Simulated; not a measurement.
# CeCrO2, a composed functional: a self-consistent calculation at fixed positions

Program: an electronic-structure code (development build), plane waves with its own PAW datasets. The cell is disordered. It was generated, and needn't be a real material.

## Input

Lengths are in Å, energies in eV and positions fractional. Keys for the starting density, mixing and convergence are left out.

```yaml
crystal:
  lattice:
    - [3.678444, -0.04577, 0.3902]
    - [-0.085489, 3.916758, 0.56651]
    - [-0.277651, 0.368205, 3.627437]
  atoms:
    - { symbol: Ce, position: [0.085881, 0.365153, 0.629415] }
    - { symbol: Cr, position: [0.592151, 0.887794, 0.519564] }
    - { symbol: O, position: [0.349478, 0.69097, 0.026076] }
    - { symbol: O, position: [0.557665, 0.069774, 0.976682] }
kpoints:
  mp_grid: { grid: [5, 5, 5], shift: [0.5, 0.5, 0.5] }
magnetization:
  spin_polarized: false
scf:
  occupations: { method: fermi_dirac }
  lower_state_search: "off"
hamiltonian:
  pseudopotentials: { kind: paw }
  xc:
    exchange: { pbe: { weight: 1.0, kappa: 0.63, mu: 0.2489 } }
    correlation: { pbe: { weight: 1.0, beta: 0.0722 } }
basis:
  ecutwfc: 420
```

## Result

- Free energy: -11113.8951 eV per cell, -2778.4738 eV per atom (its zero depends on the PAW datasets)
- Energy extrapolated to zero smearing: -11113.7978 eV per cell
- Valence electrons: 38
- k-points at the start of the run: 63
- Spin: not polarised

Electrons near each atom are the smooth valence density's integral over a sphere (radii in Å: Ce 1.40, Cr 1.40, O 0.95). The spheres may overlap, only waves up to 11 Å⁻¹ are summed, and the values aren't ionic charges.

| Atom | Electrons |
|---|---|
| Ce 1 | 9.67 |
| Cr 2 | 14.06 |
| O 3 | 5.67 |
| O 4 | 5.75 |

Long-wave Fourier components of the smooth valence density, as its integral over the cell times exp(-iG·r), in electrons:

| h k l | d, Å | Re | Im |
|---|---|---|---|
| 0 1 0 | 3.838 | 6.55 | 4.61 |
| 1 0 0 | 3.697 | -10.9 | 0.33 |
| 0 0 1 | 3.545 | -5.03 | 5.58 |
| 0 1 1 | 2.993 | -0.07 | -2.04 |
| 1 -1 0 | 2.698 | -9.36 | 15.0 |
| 1 1 0 | 2.628 | -10.6 | -0.09 |
| 1 0 1 | 2.602 | -1.01 | -4.05 |
| 1 0 -1 | 2.517 | -0.67 | -6.13 |
| 0 1 -1 | 2.336 | -4.46 | -2.07 |
| 1 1 1 | 2.335 | 10.6 | -0.41 |
| 1 -1 -1 | 2.317 | -0.67 | -5.60 |
| 1 -1 1 | 2.009 | -3.91 | -5.78 |
| 1 1 -1 | 1.942 | 8.07 | 5.01 |
| 0 2 0 | 1.919 | 0.61 | 3.15 |

This state isn't known to be the ground state.
